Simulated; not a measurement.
# Yb4As4Ag4, r2SCAN: a self-consistent calculation at fixed positions

Program: an electronic-structure code (development build), plane waves with its own PAW datasets. The cell is a known structure type with other elements put in, then strained and with its atoms displaced. It was generated, and needn't be a real material.

## Input

Lengths are in Å, energies in eV and positions fractional. Keys for the starting density, mixing and convergence are left out.

```yaml
crystal:
  lattice:
    - [7.444481, 0.044979, 0.040125]
    - [0.026925, 4.485245, 0.021569]
    - [0.04382, 0.03935, 8.107715]
  atoms:
    - { symbol: Yb, position: [0.009066, 0.221312, 0.694009] }
    - { symbol: Yb, position: [0.485373, 0.730514, 0.201403] }
    - { symbol: Yb, position: [0.539394, 0.217816, 0.7778] }
    - { symbol: Yb, position: [0.976701, 0.753036, 0.310187] }
    - { symbol: As, position: [0.262378, 0.268397, 0.372911] }
    - { symbol: As, position: [0.239236, 0.714751, 0.88272] }
    - { symbol: As, position: [0.752433, 0.223839, 0.11581] }
    - { symbol: As, position: [0.726953, 0.750956, 0.60811] }
    - { symbol: Ag, position: [0.17152, 0.272656, 0.076762] }
    - { symbol: Ag, position: [0.328651, 0.741556, 0.564372] }
    - { symbol: Ag, position: [0.663212, 0.233557, 0.425142] }
    - { symbol: Ag, position: [0.841849, 0.76066, 0.953559] }
kpoints:
  mp_grid: { grid: [3, 4, 3], shift: [0.5, 0.0, 0.0] }
magnetization:
  spin_polarized: false
scf:
  occupations: { method: fermi_dirac }
  lower_state_search: standard
hamiltonian:
  pseudopotentials: { kind: paw }
  xc: r2scan
basis:
  ecutwfc: 500
```

## Result

- Free energy: -105106.9934 eV per cell, -8758.9161 eV per atom (its zero depends on the PAW datasets)
- Energy extrapolated to zero smearing: -105106.8570 eV per cell
- Valence electrons: 232
- k-points at the start of the run: 19
- Spin: not polarised

Electrons near each atom are the smooth valence density's integral over a sphere (radii in Å: Yb 1.40, As 1.40, Ag 1.40). The spheres may overlap, only waves up to 11 Å⁻¹ are summed, and the values aren't ionic charges.

| Atom | Electrons |
|---|---|
| Yb 1 | 21.98 |
| Yb 2 | 22.01 |
| Yb 3 | 22.02 |
| Yb 4 | 22.01 |
| As 5 | 14.18 |
| As 6 | 14.10 |
| As 7 | 14.18 |
| As 8 | 14.16 |
| Ag 9 | 18.14 |
| Ag 10 | 18.10 |
| Ag 11 | 18.17 |
| Ag 12 | 18.09 |

Long-wave Fourier components of the smooth valence density, as its integral over the cell times exp(-iG·r), in electrons:

| h k l | d, Å | Re | Im |
|---|---|---|---|
| 0 0 1 | 8.107 | -4.60 | -4.45 |
| 1 0 0 | 7.444 | -0.99 | 4.08 |
| 1 0 1 | 5.513 | 7.45 | -0.09 |
| 1 0 -1 | 5.454 | 10.5 | -0.16 |
| 0 1 0 | 4.485 | 3.04 | 0.74 |
| 0 0 2 | 4.053 | -16.8 | -6.19 |
| 0 1 1 | 3.940 | 13.4 | 8.40 |
| 0 1 -1 | 3.909 | -18.3 | -5.64 |
| 1 1 0 | 3.862 | 3.92 | 12.5 |
| 1 -1 0 | 3.821 | -1.07 | 10.5 |
| 2 0 0 | 3.722 | -3.47 | -4.45 |
| 1 0 2 | 3.576 | 9.53 | 4.13 |
| 1 0 -2 | 3.544 | 1.52 | -3.67 |
| 1 1 1 | 3.505 | -8.36 | 7.35 |

This state isn't known to be the ground state.
